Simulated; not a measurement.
# CoB11P12, r2SCAN: a self-consistent calculation at fixed positions

Program: an electronic-structure code (development build), plane waves with its own PAW datasets. The cell is a crystal's, with a point defect. It was generated, and needn't be a real material.

## Input

Lengths are in Å, energies in eV and positions fractional. Keys for the starting density, mixing and convergence are left out.

```yaml
crystal:
  lattice:
    - [0.0, 4.51755937, 4.51755937]
    - [4.51755937, 0.0, 4.51755937]
    - [6.77633906, 6.77633906, 0.0]
  atoms:
    - { symbol: Co, position: [0.0, 0.0, 0.0], spin: 3.0 }
    - { symbol: B, position: [0.0, 0.0, 0.333333333] }
    - { symbol: B, position: [0.0, 0.0, 0.666666667] }
    - { symbol: B, position: [0.0, 0.5, 0.0] }
    - { symbol: B, position: [0.0, 0.5, 0.333333333] }
    - { symbol: B, position: [0.0, 0.5, 0.666666667] }
    - { symbol: B, position: [0.5, 0.0, 0.0] }
    - { symbol: B, position: [0.5, 0.0, 0.333333333] }
    - { symbol: B, position: [0.5, 0.0, 0.666666667] }
    - { symbol: B, position: [0.5, 0.5, 0.0] }
    - { symbol: B, position: [0.5, 0.5, 0.333333333] }
    - { symbol: B, position: [0.5, 0.5, 0.666666667] }
    - { symbol: P, position: [0.125, 0.125, 0.083333333] }
    - { symbol: P, position: [0.125, 0.125, 0.416666667] }
    - { symbol: P, position: [0.125, 0.125, 0.75] }
    - { symbol: P, position: [0.125, 0.625, 0.083333333] }
    - { symbol: P, position: [0.125, 0.625, 0.416666667] }
    - { symbol: P, position: [0.125, 0.625, 0.75] }
    - { symbol: P, position: [0.625, 0.125, 0.083333333] }
    - { symbol: P, position: [0.625, 0.125, 0.416666667] }
    - { symbol: P, position: [0.625, 0.125, 0.75] }
    - { symbol: P, position: [0.625, 0.625, 0.083333333] }
    - { symbol: P, position: [0.625, 0.625, 0.416666667] }
    - { symbol: P, position: [0.625, 0.625, 0.75] }
kpoints:
  mp_grid: { grid: [4, 4, 3], shift: [0.0, 0.0, 0.0] }
magnetization:
  spin_polarized: true
scf:
  occupations: { method: fermi_dirac }
hamiltonian:
  pseudopotentials: { kind: paw }
  xc: r2scan
basis:
  ecutwfc: 500
total_charge: -1
```

## Result

- Free energy: -15961.3664 eV per cell, -665.0569 eV per atom (its zero depends on the PAW datasets)
- Energy extrapolated to zero smearing: -15961.2916 eV per cell
- Valence electrons: 111
- k-points at the start of the run: 17
- Spin: collinear
- Total spin moment of the cell: about 0.5 μB

Electrons near each atom are the smooth valence density's integral over a sphere (radii in Å: Co 1.39, B 1.15, P 1.39). The spheres may overlap, only waves up to 11 Å⁻¹ are summed, and the values aren't ionic charges. The spin moments are the program's own, from other spheres that don't overlap.

| Atom | Electrons | Spin moment, μB |
|---|---|---|
| Co 1 | 18.54 | 0.19 |
| B 2 | 3.36 | 0.01 |
| B 3 | 3.36 | 0.00 |
| B 4 | 3.35 | 0.00 |
| B 5 | 3.36 | 0.01 |
| B 6 | 3.35 | 0.00 |
| B 7 | 3.35 | 0.00 |
| B 8 | 3.36 | 0.01 |
| B 9 | 3.35 | 0.00 |
| B 10 | 3.33 | 0.01 |
| B 11 | 3.35 | 0.00 |
| B 12 | 3.35 | 0.00 |
| P 13 | 5.63 | 0.01 |
| P 14 | 5.29 | 0.01 |
| P 15 | 5.67 | 0.01 |
| P 16 | 5.63 | 0.01 |
| P 17 | 5.28 | 0.00 |
| P 18 | 5.29 | 0.00 |
| P 19 | 5.63 | 0.01 |
| P 20 | 5.28 | 0.00 |
| P 21 | 5.29 | 0.00 |
| P 22 | 5.28 | 0.00 |
| P 23 | 5.28 | 0.00 |
| P 24 | 5.28 | 0.00 |

Long-wave Fourier components of the smooth valence density, as its integral over the cell times exp(-iG·r), in electrons:

| h k l | d, Å | Re | Im |
|---|---|---|---|
| 0 0 1 | 7.825 | 13.6 | -0.02 |
| 1 1 1 | 5.533 | 13.2 | 0.04 |
| 0 1 1 | 5.216 | 13.0 | 0.00 |
| 1 0 1 | 5.216 | 13.0 | 0.00 |
| 0 1 0 | 5.216 | 13.1 | -0.08 |
| 1 0 0 | 5.216 | 13.1 | -0.08 |
| 1 1 2 | 4.518 | 12.8 | 0.06 |
| 1 1 0 | 4.518 | 12.7 | -0.01 |
| 0 0 2 | 3.912 | 12.3 | -0.12 |
| 0 1 2 | 3.796 | 12.2 | -0.01 |
| 1 0 2 | 3.796 | 12.2 | -0.01 |
| 0 1 -1 | 3.796 | 12.2 | -0.01 |
| 1 0 -1 | 3.796 | 12.2 | -0.01 |
| 1 1 3 | 3.194 | 11.6 | -0.02 |

This state isn't known to be the ground state.
